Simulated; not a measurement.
# TmPbTeISe, a composed functional +U: a self-consistent calculation at fixed positions

Program: an electronic-structure code (development build), plane waves with its own PAW datasets. The cell is a stack of two films. It was generated, and needn't be a real material.

## Input

Lengths are in Å, energies in eV and positions fractional. Keys for the starting density, mixing and convergence are left out.

```yaml
crystal:
  lattice:
    - [4.214944, -0.004237, 0.002804]
    - [2.11114, -3.65306, 0.001935]
    - [0.006842, -0.001501, 10.301428]
  atoms:
    - { symbol: Tm, position: [0.471338, 0.704386, 0.136371] }
    - { symbol: Pb, position: [0.135817, 0.332908, 0.279892] }
    - { symbol: Te, position: [0.766628, 0.541843, 0.532183] }
    - { symbol: I, position: [0.95169, 0.830015, 0.685941] }
    - { symbol: Se, position: [0.53383, 0.153496, 0.842303] }
kpoints:
  mp_grid: { grid: [5, 5, 2], shift: [0.5, 0.0, 0.5] }
magnetization:
  spin_polarized: false
scf:
  occupations: { method: fermi_dirac }
hamiltonian:
  pseudopotentials: { kind: paw }
  xc: { exchange: pbe, correlation: pbe }
  hubbard:
    projectors: all-electron-ortho-atomic
    sites: [{ species: Tm, l: f, u_eff: 6.8 }]
basis:
  ecutwfc: 420
```

## Result

- Free energy: -44772.7302 eV per cell, -8954.5460 eV per atom (its zero depends on the PAW datasets)
- Energy extrapolated to zero smearing: -44772.6235 eV per cell
- Valence electrons: 86
- k-points at the start of the run: 25
- Spin: not polarised

Electrons near each atom are the smooth valence density's integral over a sphere (radii in Å: Tm 1.40, Pb 1.40, Te 1.40, I 1.40, Se 1.40). The spheres may overlap, only waves up to 11 Å⁻¹ are summed, and the values aren't ionic charges.

| Atom | Electrons |
|---|---|
| Tm 1 | 20.96 |
| Pb 2 | 12.22 |
| Te 3 | 14.34 |
| I 4 | 15.44 |
| Se 5 | 15.18 |

Eigenvalues of the Hubbard occupation matrices (for one spin):

- Tm 1 4f: 0.40 1.00 1.00 1.00 1.00 1.00 1.00

Long-wave Fourier components of the smooth valence density, as its integral over the cell times exp(-iG·r), in electrons:

| h k l | d, Å | Re | Im |
|---|---|---|---|
| 0 0 1 | 10.301 | -0.74 | 1.15 |
| 0 0 2 | 5.151 | -16.3 | -17.7 |
| 1 1 0 | 3.654 | -7.26 | -4.90 |
| 0 1 0 | 3.651 | -7.29 | 11.9 |
| 1 0 0 | 3.647 | -10.9 | 7.02 |
| 1 1 1 | 3.445 | -23.4 | 1.60 |
| 1 1 -1 | 3.442 | 37.1 | 1.74 |
| 0 1 1 | 3.442 | 12.7 | 16.4 |
| 0 1 -1 | 3.441 | 5.47 | -16.1 |
| 1 0 1 | 3.439 | -39.3 | -3.40 |
| 1 0 -1 | 3.437 | -7.65 | -18.3 |
| 0 0 3 | 3.434 | -19.7 | 2.22 |
| 1 1 2 | 2.982 | -16.0 | -29.0 |
| 0 1 2 | 2.979 | 22.7 | 12.5 |

This state isn't known to be the ground state.
